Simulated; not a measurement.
# Te4Ni2SmP2, r2SCAN: a self-consistent calculation at fixed positions

Program: an electronic-structure code (development build), plane waves with its own PAW datasets. The cell is a stack of two films. It was generated, and needn't be a real material.

## Input

Lengths are in Å, energies in eV and positions fractional. Keys for the starting density, mixing and convergence are left out.

```yaml
crystal:
  lattice:
    - [3.964251, 0.000902, -0.027718]
    - [-0.000902, -3.969325, 0.001807]
    - [-0.091689, -0.005978, 13.038451]
  atoms:
    - { symbol: Te, position: [0.532822, 0.096794, 0.224794] }
    - { symbol: Te, position: [0.587075, 0.160213, 0.492126] }
    - { symbol: Te, position: [0.069939, 0.663954, 0.076987] }
    - { symbol: Te, position: [0.037461, 0.658258, 0.376008] }
    - { symbol: Ni, position: [0.76592, 0.670183, 0.741698] }
    - { symbol: Ni, position: [0.247848, 0.163137, 0.744891] }
    - { symbol: Sm, position: [0.778357, 0.129307, 0.918585] }
    - { symbol: P, position: [0.719678, 0.215669, 0.646513] }
    - { symbol: P, position: [0.278454, 0.701037, 0.826586] }
kpoints:
  mp_grid: { grid: [5, 5, 2], shift: [0.5, 0.0, 0.5] }
magnetization:
  spin_polarized: false
scf:
  occupations: { method: fermi_dirac }
  lower_state_search: standard
hamiltonian:
  pseudopotentials: { kind: paw }
  xc: r2scan
basis:
  ecutwfc: 500
```

## Result

- Free energy: -49442.7893 eV per cell, -5493.6433 eV per atom (its zero depends on the PAW datasets)
- Energy extrapolated to zero smearing: -49442.6395 eV per cell
- Valence electrons: 126
- k-points at the start of the run: 25
- Spin: not polarised

Electrons near each atom are the smooth valence density's integral over a sphere (radii in Å: Te 1.40, Ni 1.38, Sm 1.40, P 1.39). The spheres may overlap, only waves up to 11 Å⁻¹ are summed, and the values aren't ionic charges.

| Atom | Electrons |
|---|---|
| Te 1 | 13.91 |
| Te 2 | 14.36 |
| Te 3 | 14.09 |
| Te 4 | 13.96 |
| Ni 5 | 17.96 |
| Ni 6 | 17.98 |
| Sm 7 | 13.74 |
| P 8 | 5.19 |
| P 9 | 4.98 |

Long-wave Fourier components of the smooth valence density, as its integral over the cell times exp(-iG·r), in electrons:

| h k l | d, Å | Re | Im |
|---|---|---|---|
| 0 0 1 | 13.037 | 0.92 | 16.7 |
| 0 0 2 | 6.519 | -21.1 | 7.67 |
| 0 0 3 | 4.346 | -3.52 | -30.4 |
| 0 1 0 | 3.969 | 11.1 | -4.20 |
| 1 0 0 | 3.964 | 3.27 | 11.3 |
| 1 0 -1 | 3.807 | 17.0 | -2.51 |
| 0 1 1 | 3.798 | 7.89 | 7.63 |
| 0 1 -1 | 3.796 | -7.00 | 4.58 |
| 1 0 1 | 3.778 | 4.50 | -1.11 |
| 1 0 -2 | 3.408 | 10.7 | 0.56 |
| 0 1 2 | 3.392 | -2.20 | -0.79 |
| 0 1 -2 | 3.389 | -2.83 | -4.03 |
| 1 0 2 | 3.366 | 1.23 | 12.4 |
| 0 0 4 | 3.259 | 25.3 | 10.7 |

This state isn't known to be the ground state.
